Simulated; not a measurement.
# O, r2SCAN: a self-consistent calculation at fixed positions

Program: an electronic-structure code (development build), plane waves with its own PAW datasets. The system is an isolated atom, molecule or cluster in a periodic box.

## Input

Lengths are in Å, energies in eV and positions fractional. Keys for the starting density, mixing and convergence are left out.

```yaml
crystal:
  lattice:
    - [9.990766, 0.0, 0.0]
    - [0.0, 9.922988, 0.0]
    - [0.0, 0.0, 10.474371]
  atoms:
    - { symbol: O, position: [0.5, 0.5, 0.5], spin: 2.0 }
kpoints:
  mp_grid: { grid: [1, 1, 1], shift: [0.0, 0.0, 0.0] }
magnetization:
  spin_polarized: true
scf:
  occupations: { method: gaussian, width: 0.064 }
hamiltonian:
  pseudopotentials: { kind: paw }
  xc: r2scan
basis:
  ecutwfc: 500
```

## Result

- Free energy: -563.1423 eV per cell, -563.1423 eV per atom (its zero depends on the PAW datasets)
- Energy extrapolated to zero smearing: -563.1423 eV per cell
- Valence electrons: 6
- k-points at the start of the run: 1
- Spin: collinear
- Total spin moment of the cell: about 2.0 μB

Electrons near each atom are the smooth valence density's integral over a sphere (radii in Å: O 0.95). The spheres may overlap, only waves up to 11 Å⁻¹ are summed, and the values aren't ionic charges. The spin moments are the program's own, from other spheres that don't overlap.

| Atom | Electrons | Spin moment, μB |
|---|---|---|
| O 1 | 5.04 | 2.00 |

Long-wave Fourier components of the smooth valence density, as its integral over the cell times exp(-iG·r), in electrons:

| h k l | d, Å | Re | Im |
|---|---|---|---|
| 0 0 1 | 10.474 | -5.83 | 0.00 |
| 1 0 0 | 9.991 | -5.81 | 0.00 |
| 0 1 0 | 9.923 | -5.76 | 0.00 |
| 1 0 1 | 7.229 | 5.65 | 0.00 |
| 1 0 -1 | 7.229 | 5.65 | 0.00 |
| 0 1 1 | 7.204 | 5.60 | 0.00 |
| 0 1 -1 | 7.204 | 5.60 | 0.00 |
| 1 1 0 | 7.040 | 5.58 | 0.00 |
| 1 -1 0 | 7.040 | 5.58 | 0.00 |
| 1 1 1 | 5.843 | -5.43 | 0.00 |
| 1 1 -1 | 5.843 | -5.43 | 0.00 |
| 1 -1 1 | 5.843 | -5.43 | 0.00 |
| 1 -1 -1 | 5.843 | -5.43 | 0.00 |
| 0 0 2 | 5.237 | 5.36 | 0.00 |

This state isn't known to be the ground state.
